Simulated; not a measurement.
# AgRu, a composed functional: a self-consistent calculation at fixed positions

Program: an electronic-structure code (development build), plane waves with its own PAW datasets. The cell is a known structure type with other elements put in, at an estimated volume. It was generated, and needn't be a real material.

## Input

Lengths are in Å, energies in eV and positions fractional. Keys for the starting density, mixing and convergence are left out.

```yaml
crystal:
  lattice:
    - [0.0, 2.42319792, 2.42319792]
    - [2.42319792, 0.0, 2.42319792]
    - [2.42319792, 2.42319792, 0.0]
  atoms:
    - { symbol: Ag, position: [0.0, 0.0, 0.0] }
    - { symbol: Ru, position: [0.5, 0.5, 0.5] }
kpoints:
  mp_grid: { grid: [6, 6, 6], shift: [0.0, 0.0, 0.0] }
magnetization:
  spin_polarized: false
scf:
  occupations: { method: gaussian, width: 0.0164 }
  lower_state_search: "off"
hamiltonian:
  pseudopotentials: { kind: paw }
  xc: { exchange: rpbe, correlation: lyp }
basis:
  ecutwfc: 420
```

## Result

- Free energy: -13473.8525 eV per cell, -6736.9263 eV per atom (its zero depends on the PAW datasets)
- Energy extrapolated to zero smearing: -13473.8518 eV per cell
- Valence electrons: 35
- k-points at the start of the run: 16
- Spin: not polarised

Electrons near each atom are the smooth valence density's integral over a sphere (radii in Å: Ag 1.40, Ru 1.40). The spheres may overlap, only waves up to 11 Å⁻¹ are summed, and the values aren't ionic charges.

| Atom | Electrons |
|---|---|
| Ag 1 | 18.90 |
| Ru 2 | 15.57 |

Long-wave Fourier components of the smooth valence density, as its integral over the cell times exp(-iG·r), in electrons:

| h k l | d, Å | Re | Im |
|---|---|---|---|
| 0 0 1 | 2.798 | 2.85 | 0.00 |
| 0 1 0 | 2.798 | 2.85 | 0.00 |
| 1 0 0 | 2.798 | 2.85 | 0.00 |
| 1 1 1 | 2.798 | 2.85 | 0.00 |
| 0 1 1 | 2.423 | 18.1 | 0.00 |
| 1 0 1 | 2.423 | 18.1 | 0.00 |
| 1 1 0 | 2.423 | 18.1 | 0.00 |
| 0 1 -1 | 1.714 | 10.9 | 0.00 |
| 1 0 -1 | 1.714 | 10.9 | 0.00 |
| 1 1 2 | 1.714 | 10.9 | 0.00 |
| 1 -1 0 | 1.714 | 10.9 | 0.00 |
| 1 2 1 | 1.714 | 10.9 | 0.00 |
| 2 1 1 | 1.714 | 10.9 | 0.00 |
| 0 1 2 | 1.461 | 1.82 | 0.00 |

This state isn't known to be the ground state.
